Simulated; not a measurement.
# SrCs2F6Ga, PBE: a self-consistent calculation at fixed positions

Program: an electronic-structure code (development build), plane waves with its own PAW datasets. The cell is a known structure type with other elements put in, then strained and with its atoms displaced. It was generated, and needn't be a real material.

## Input

Lengths are in Å, energies in eV and positions fractional. Keys for the starting density, mixing and convergence are left out.

```yaml
crystal:
  lattice:
    - [3.212793, 5.569816, -0.021621]
    - [-3.236336, 5.583409, -0.020474]
    - [-0.000933, -0.019781, 5.237915]
  atoms:
    - { symbol: Sr, position: [0.028842, 0.985339, 0.503768] }
    - { symbol: Cs, position: [0.372194, 0.25863, 0.311896] }
    - { symbol: Cs, position: [0.653772, 0.693661, 0.713136] }
    - { symbol: F, position: [0.13999, 0.149069, 0.731363] }
    - { symbol: F, position: [0.703026, 0.138952, 0.772247] }
    - { symbol: F, position: [0.135048, 0.75396, 0.804902] }
    - { symbol: F, position: [0.30073, 0.843619, 0.197234] }
    - { symbol: F, position: [0.87638, 0.879996, 0.253163] }
    - { symbol: F, position: [0.873718, 0.282773, 0.286173] }
    - { symbol: Ga, position: [0.968377, 0.015366, 0.9714] }
kpoints:
  mp_grid: { grid: [3, 3, 4], shift: [0.0, 0.0, 0.5] }
magnetization:
  spin_polarized: false
scf:
  occupations: { method: fermi_dirac }
  lower_state_search: "off"
hamiltonian:
  pseudopotentials: { kind: paw }
  xc: pbe
basis:
  ecutwfc: 420
```

## Result

- Free energy: -23523.1421 eV per cell, -2352.3142 eV per atom (its zero depends on the PAW datasets)
- Energy extrapolated to zero smearing: -23523.0962 eV per cell
- Valence electrons: 83
- k-points at the start of the run: 18
- Spin: not polarised

Electrons near each atom are the smooth valence density's integral over a sphere (radii in Å: Sr 1.40, Cs 1.40, F 0.96, Ga 1.40). The spheres may overlap, only waves up to 11 Å⁻¹ are summed, and the values aren't ionic charges.

| Atom | Electrons |
|---|---|
| Sr 1 | 9.31 |
| Cs 2 | 6.71 |
| Cs 3 | 6.70 |
| F 4 | 6.80 |
| F 5 | 6.77 |
| F 6 | 6.87 |
| F 7 | 6.72 |
| F 8 | 6.82 |
| F 9 | 6.75 |
| Ga 10 | 13.45 |

Long-wave Fourier components of the smooth valence density, as its integral over the cell times exp(-iG·r), in electrons:

| h k l | d, Å | Re | Im |
|---|---|---|---|
| 0 1 0 | 5.593 | 31.9 | -1.10 |
| 1 1 0 | 5.577 | 26.2 | -0.99 |
| 1 0 0 | 5.573 | 24.7 | 0.81 |
| 0 0 1 | 5.238 | 2.78 | 2.33 |
| 1 1 -1 | 3.832 | 8.15 | 1.99 |
| 0 1 -1 | 3.830 | 6.66 | 2.23 |
| 1 0 -1 | 3.824 | 4.94 | -1.25 |
| 0 1 1 | 3.817 | 4.68 | 5.96 |
| 1 0 1 | 3.809 | 3.89 | 1.74 |
| 1 1 1 | 3.804 | 8.18 | 4.57 |
| 1 2 0 | 3.227 | 13.9 | 6.96 |
| 1 -1 0 | 3.224 | 11.5 | 0.32 |
| 2 1 0 | 3.215 | 12.1 | 0.74 |
| 0 2 0 | 2.797 | -6.05 | 0.07 |

This state isn't known to be the ground state.
